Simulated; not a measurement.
# Sc4Ru4Si4, PBE: a self-consistent calculation at fixed positions

Program: an electronic-structure code (development build), plane waves with its own PAW datasets. The cell is a slab in vacuum. It was generated, and needn't be a real material.

## Input

Lengths are in Å, energies in eV and positions fractional. Keys for the starting density, mixing and convergence are left out.

```yaml
crystal:
  lattice:
    - [6.540352, 0.0, 0.0]
    - [0.013609, -6.81806, 0.0]
    - [0.0, 0.0, 15.513613]
  atoms:
    - { symbol: Sc, position: [0.033151, 0.148354, 0.20294] }
    - { symbol: Sc, position: [0.508523, 0.681708, 0.076482] }
    - { symbol: Sc, position: [0.52233, 0.336692, 0.187111] }
    - { symbol: Sc, position: [0.977517, 0.830776, 0.066474] }
    - { symbol: Ru, position: [0.177688, 0.549603, 0.190874] }
    - { symbol: Ru, position: [0.356586, 0.073453, 0.055878] }
    - { symbol: Ru, position: [0.633951, 0.940914, 0.192138] }
    - { symbol: Ru, position: [0.81474, 0.404007, 0.05469] }
    - { symbol: Si, position: [0.809734, 0.601614, 0.202066] }
    - { symbol: Si, position: [0.747548, 0.088368, 0.085607] }
    - { symbol: Si, position: [0.275547, 0.891704, 0.187763] }
    - { symbol: Si, position: [0.202183, 0.36195, 0.072062] }
kpoints:
  mp_grid: { grid: [3, 3, 1], shift: [0.0, 0.5, 0.0] }
magnetization:
  spin_polarized: false
scf:
  occupations: { method: fermi_dirac }
  lower_state_search: "off"
hamiltonian:
  pseudopotentials: { kind: paw }
  xc: pbe
basis:
  ecutwfc: 420
```

## Result

- Free energy: -34597.5815 eV per cell, -2883.1318 eV per atom (its zero depends on the PAW datasets)
- Energy extrapolated to zero smearing: -34597.3791 eV per cell
- Valence electrons: 124
- k-points at the start of the run: 5
- Spin: not polarised

Electrons near each atom are the smooth valence density's integral over a sphere (radii in Å: Sc 1.40, Ru 1.40, Si 1.40). The spheres may overlap, only waves up to 11 Å⁻¹ are summed, and the values aren't ionic charges.

| Atom | Electrons |
|---|---|
| Sc 1 | 9.69 |
| Sc 2 | 9.67 |
| Sc 3 | 9.72 |
| Sc 4 | 9.68 |
| Ru 5 | 15.35 |
| Ru 6 | 15.24 |
| Ru 7 | 15.50 |
| Ru 8 | 15.16 |
| Si 9 | 3.38 |
| Si 10 | 4.43 |
| Si 11 | 3.81 |
| Si 12 | 3.84 |

Long-wave Fourier components of the smooth valence density, as its integral over the cell times exp(-iG·r), in electrons:

| h k l | d, Å | Re | Im |
|---|---|---|---|
| 0 0 1 | 15.514 | 76.6 | -80.2 |
| 0 0 2 | 7.757 | -3.62 | -76.7 |
| 0 1 0 | 6.818 | 2.71 | -3.99 |
| 1 0 0 | 6.540 | -5.23 | 0.91 |
| 0 1 1 | 6.242 | 0.36 | -4.15 |
| 0 1 -1 | 6.242 | 3.41 | -1.32 |
| 1 0 1 | 6.027 | -4.96 | 5.78 |
| 1 0 -1 | 6.027 | -2.78 | -1.28 |
| 0 0 3 | 5.171 | -26.2 | -22.3 |
| 0 1 2 | 5.121 | 0.19 | -2.13 |
| 0 1 -2 | 5.121 | 1.14 | 0.44 |
| 1 0 2 | 5.000 | 0.45 | 9.30 |
| 1 0 -2 | 5.000 | -0.75 | -0.97 |
| 1 1 0 | 4.725 | -9.43 | -0.99 |

This state isn't known to be the ground state.
